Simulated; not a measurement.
# Li4S8Ga4, r2SCAN: a self-consistent calculation at fixed positions

Program: an electronic-structure code (development build), plane waves with its own PAW datasets. The cell is a known structure type with other elements put in, at an estimated volume. It was generated, and needn't be a real material.

## Input

Lengths are in Å, energies in eV and positions fractional. Keys for the starting density, mixing and convergence are left out.

```yaml
crystal:
  lattice:
    - [6.467311, 0.0, 0.0]
    - [0.0, 7.797313, 0.0]
    - [0.0, 0.0, 6.186165]
  atoms:
    - { symbol: Li, position: [0.41, 0.878, 0.118] }
    - { symbol: Li, position: [0.59, 0.122, 0.618] }
    - { symbol: Li, position: [0.09, 0.378, 0.618] }
    - { symbol: Li, position: [0.91, 0.622, 0.118] }
    - { symbol: S, position: [0.9064, 0.6348, 0.5064] }
    - { symbol: S, position: [0.0936, 0.3652, 0.0064] }
    - { symbol: S, position: [0.5936, 0.1348, 0.0064] }
    - { symbol: S, position: [0.4064, 0.8652, 0.5064] }
    - { symbol: S, position: [0.0661, 0.8814, 0.9907] }
    - { symbol: S, position: [0.9339, 0.1186, 0.4907] }
    - { symbol: S, position: [0.4339, 0.3814, 0.4907] }
    - { symbol: S, position: [0.5661, 0.6186, 0.9907] }
    - { symbol: Ga, position: [0.073, 0.8741, 0.6229] }
    - { symbol: Ga, position: [0.927, 0.1259, 0.1229] }
    - { symbol: Ga, position: [0.427, 0.3741, 0.1229] }
    - { symbol: Ga, position: [0.573, 0.6259, 0.6229] }
kpoints:
  mp_grid: { grid: [3, 3, 3], shift: [0.5, 0.0, 0.0] }
magnetization:
  spin_polarized: false
scf:
  occupations: { method: fermi_dirac }
  lower_state_search: "off"
hamiltonian:
  pseudopotentials: { kind: paw }
  xc: r2scan
basis:
  ecutwfc: 500
```

## Result

- Free energy: -23247.1847 eV per cell, -1452.9490 eV per atom (its zero depends on the PAW datasets)
- Energy extrapolated to zero smearing: -23247.1847 eV per cell
- Valence electrons: 112
- k-points at the start of the run: 8
- Spin: not polarised

Electrons near each atom are the smooth valence density's integral over a sphere (radii in Å: Li 1.40, S 1.32, Ga 1.40). The spheres may overlap, only waves up to 11 Å⁻¹ are summed, and the values aren't ionic charges.

| Atom | Electrons |
|---|---|
| Li 1 | 2.97 |
| Li 2 | 2.97 |
| Li 3 | 2.97 |
| Li 4 | 2.97 |
| S 5 | 5.46 |
| S 6 | 5.46 |
| S 7 | 5.46 |
| S 8 | 5.46 |
| S 9 | 5.47 |
| S 10 | 5.47 |
| S 11 | 5.47 |
| S 12 | 5.47 |
| Ga 13 | 12.38 |
| Ga 14 | 12.38 |
| Ga 15 | 12.38 |
| Ga 16 | 12.38 |

Long-wave Fourier components of the smooth valence density, as its integral over the cell times exp(-iG·r), in electrons:

| h k l | d, Å | Re | Im |
|---|---|---|---|
| 1 1 0 | 4.978 | 24.2 | 0.00 |
| 1 -1 0 | 4.978 | 24.2 | 0.00 |
| 0 1 1 | 4.846 | -18.5 | -18.7 |
| 0 1 -1 | 4.846 | 18.5 | -18.7 |
| 0 2 0 | 3.899 | -0.79 | 0.00 |
| 1 1 1 | 3.878 | 7.13 | 7.60 |
| 1 1 -1 | 3.878 | -7.13 | 7.60 |
| 1 -1 1 | 3.878 | 7.13 | 7.60 |
| 1 -1 -1 | 3.878 | -7.13 | 7.60 |
| 1 2 0 | 3.339 | 33.1 | 0.00 |
| 1 -2 0 | 3.339 | -33.1 | 0.00 |
| 2 0 0 | 3.234 | 38.8 | 0.00 |
| 0 0 2 | 3.093 | 24.1 | -43.7 |
| 2 1 0 | 2.987 | 13.3 | 0.00 |

This state isn't known to be the ground state.
